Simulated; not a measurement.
# Pr2Fe2Si4, PBE: a self-consistent calculation at fixed positions

Program: an electronic-structure code (development build), plane waves with its own PAW datasets. The cell matches entry 1008441 of the Crystallography Open Database, at 0.992 times its volume per atom.

## Input

Lengths are in Å, energies in eV and positions fractional. Keys for the starting density, mixing and convergence are left out.

```yaml
crystal:
  lattice:
    - [2.04627396, 8.49829596, 0.0]
    - [2.04627396, -8.49829596, 0.0]
    - [0.0, 0.0, -4.00576955]
  atoms:
    - { symbol: Pr, position: [0.1039, 0.8961, 0.75], spin: 2.0 }
    - { symbol: Pr, position: [0.8961, 0.1039, 0.25], spin: 2.0 }
    - { symbol: Fe, position: [0.7507, 0.2493, 0.75], spin: 4.0 }
    - { symbol: Fe, position: [0.2493, 0.7507, 0.25], spin: 4.0 }
    - { symbol: Si, position: [0.4642, 0.5358, 0.75] }
    - { symbol: Si, position: [0.5358, 0.4642, 0.25] }
    - { symbol: Si, position: [0.32, 0.68, 0.75] }
    - { symbol: Si, position: [0.68, 0.32, 0.25] }
kpoints:
  mp_grid: { grid: [5, 5, 5], shift: [0.5, 0.5, 0.5] }
magnetization:
  spin_polarized: true
scf:
  occupations: { method: fermi_dirac }
hamiltonian:
  pseudopotentials: { kind: paw }
  xc: pbe
basis:
  ecutwfc: 420
```

## Result

- Free energy: -25378.6567 eV per cell, -3172.3321 eV per atom (its zero depends on the PAW datasets)
- Energy extrapolated to zero smearing: -25378.4307 eV per cell
- Valence electrons: 74
- k-points at the start of the run: 27
- Spin: collinear
- Total spin moment of the cell: about -2.9 μB

Electrons near each atom are the smooth valence density's integral over a sphere (radii in Å: Pr 1.40, Fe 1.40, Si 1.40). The spheres may overlap, only waves up to 11 Å⁻¹ are summed, and the values aren't ionic charges. The spin moments are the program's own, from other spheres that don't overlap.

| Atom | Electrons | Spin moment, μB |
|---|---|---|
| Pr 1 | 10.49 | -1.97 |
| Pr 2 | 10.49 | -1.97 |
| Fe 3 | 15.95 | 0.72 |
| Fe 4 | 15.95 | 0.72 |
| Si 5 | 3.61 | 0.00 |
| Si 6 | 3.61 | 0.00 |
| Si 7 | 3.74 | -0.02 |
| Si 8 | 3.74 | -0.02 |

Long-wave Fourier components of the smooth valence density, as its integral over the cell times exp(-iG·r), in electrons:

| h k l | d, Å | Re | Im |
|---|---|---|---|
| 1 -1 0 | 8.498 | -22.7 | 0.00 |
| 2 -2 0 | 4.249 | 14.5 | 0.00 |
| 0 1 0 | 3.979 | 7.06 | 0.00 |
| 1 0 0 | 3.979 | 7.06 | 0.00 |
| 1 -1 1 | 3.623 | 9.39 | 0.00 |
| 1 -1 -1 | 3.623 | -9.39 | 0.00 |
| 1 -2 0 | 3.317 | -4.59 | 0.00 |
| 2 -1 0 | 3.317 | -4.59 | 0.00 |
| 2 -2 1 | 2.915 | 6.16 | 0.00 |
| 2 -2 -1 | 2.915 | -6.16 | 0.00 |
| 3 -3 0 | 2.833 | -27.3 | 0.00 |
| 0 1 1 | 2.823 | 13.9 | 0.00 |
| 0 1 -1 | 2.823 | -13.9 | 0.00 |
| 1 0 1 | 2.823 | -13.9 | 0.00 |

This state isn't known to be the ground state. An open f shell has many self-consistent states, and a run often ends in a higher one.
